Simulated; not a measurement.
# CeAg, r2SCAN: a self-consistent calculation at fixed positions

Program: an electronic-structure code (development build), plane waves with its own PAW datasets. The cell is a known structure type with other elements put in, at an estimated volume. It was generated, and needn't be a real material.

## Input

Lengths are in Å, energies in eV and positions fractional. Keys for the starting density, mixing and convergence are left out.

```yaml
crystal:
  lattice:
    - [3.762747, 0.0, 0.0]
    - [0.0, 3.762747, 0.0]
    - [0.0, 0.0, 3.762747]
  atoms:
    - { symbol: Ce, position: [0.5, 0.5, 0.5] }
    - { symbol: Ag, position: [0.0, 0.0, 0.0] }
kpoints:
  mp_grid: { grid: [5, 5, 5], shift: [0.5, 0.5, 0.5] }
magnetization:
  spin_polarized: false
scf:
  occupations: { method: fermi_dirac }
  lower_state_search: standard
hamiltonian:
  pseudopotentials: { kind: paw }
  xc: r2scan
basis:
  ecutwfc: 500
```

## Result

- Free energy: -14193.6796 eV per cell, -7096.8398 eV per atom (its zero depends on the PAW datasets)
- Energy extrapolated to zero smearing: -14193.5610 eV per cell
- Valence electrons: 31
- k-points at the start of the run: 10
- Spin: not polarised

Electrons near each atom are the smooth valence density's integral over a sphere (radii in Å: Ce 1.40, Ag 1.40). The spheres may overlap, only waves up to 11 Å⁻¹ are summed, and the values aren't ionic charges.

| Atom | Electrons |
|---|---|
| Ce 1 | 9.25 |
| Ag 2 | 18.12 |

Long-wave Fourier components of the smooth valence density, as its integral over the cell times exp(-iG·r), in electrons:

| h k l | d, Å | Re | Im |
|---|---|---|---|
| 0 0 1 | 3.763 | 8.36 | 0.00 |
| 0 1 0 | 3.763 | 8.36 | 0.00 |
| 1 0 0 | 3.763 | 8.36 | 0.00 |
| 0 1 1 | 2.661 | 15.0 | 0.00 |
| 0 1 -1 | 2.661 | 15.0 | 0.00 |
| 1 0 1 | 2.661 | 15.0 | 0.00 |
| 1 0 -1 | 2.661 | 15.0 | 0.00 |
| 1 1 0 | 2.661 | 15.0 | 0.00 |
| 1 -1 0 | 2.661 | 15.0 | 0.00 |
| 1 1 1 | 2.172 | 6.97 | 0.00 |
| 1 1 -1 | 2.172 | 6.97 | 0.00 |
| 1 -1 1 | 2.172 | 6.97 | 0.00 |
| 1 -1 -1 | 2.172 | 6.97 | 0.00 |
| 0 0 2 | 1.881 | 8.69 | 0.00 |

This state isn't known to be the ground state.
